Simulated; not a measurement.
# AsCe, a composed functional: a self-consistent calculation at fixed positions

Program: an electronic-structure code (development build), plane waves with its own PAW datasets. The cell is a known structure type with other elements put in, at an estimated volume. It was generated, and needn't be a real material.

## Input

Lengths are in Å, energies in eV and positions fractional. Keys for the starting density, mixing and convergence are left out.

```yaml
crystal:
  lattice:
    - [0.0, 3.020636, 3.020636]
    - [3.020636, 0.0, 3.020636]
    - [3.020636, 3.020636, 0.0]
  atoms:
    - { symbol: As, position: [0.5, 0.5, 0.5] }
    - { symbol: Ce, position: [0.0, 0.0, 0.0] }
kpoints:
  mp_grid: { grid: [5, 5, 5], shift: [0.0, 0.0, 0.0] }
magnetization:
  spin_polarized: false
scf:
  occupations: { method: fermi_dirac }
  lower_state_search: standard
hamiltonian:
  pseudopotentials: { kind: paw }
  xc: { exchange: r2scan, correlation: pbe }
basis:
  ecutwfc: 500
```

## Result

- Free energy: -11456.3741 eV per cell, -5728.1870 eV per atom (its zero depends on the PAW datasets)
- Energy extrapolated to zero smearing: -11456.2782 eV per cell
- Valence electrons: 27
- k-points at the start of the run: 10
- Spin: not polarised

Electrons near each atom are the smooth valence density's integral over a sphere (radii in Å: As 1.40, Ce 1.40). The spheres may overlap, only waves up to 11 Å⁻¹ are summed, and the values aren't ionic charges.

| Atom | Electrons |
|---|---|
| As 1 | 14.25 |
| Ce 2 | 9.21 |

Long-wave Fourier components of the smooth valence density, as its integral over the cell times exp(-iG·r), in electrons:

| h k l | d, Å | Re | Im |
|---|---|---|---|
| 0 0 1 | 3.488 | -5.48 | 0.00 |
| 0 1 0 | 3.488 | -5.48 | 0.00 |
| 1 0 0 | 3.488 | -5.48 | 0.00 |
| 1 1 1 | 3.488 | -5.48 | 0.00 |
| 0 1 1 | 3.021 | 14.7 | 0.00 |
| 1 0 1 | 3.021 | 14.7 | 0.00 |
| 1 1 0 | 3.021 | 14.7 | 0.00 |
| 1 2 1 | 2.136 | 9.53 | 0.00 |
| 2 1 1 | 2.136 | 9.53 | 0.00 |
| 0 1 -1 | 2.136 | 9.53 | 0.00 |
| 1 0 -1 | 2.136 | 9.53 | 0.00 |
| 1 1 2 | 2.136 | 9.53 | 0.00 |
| 1 -1 0 | 2.136 | 9.53 | 0.00 |
| 1 1 -1 | 1.821 | -5.47 | 0.00 |

This state isn't known to be the ground state.
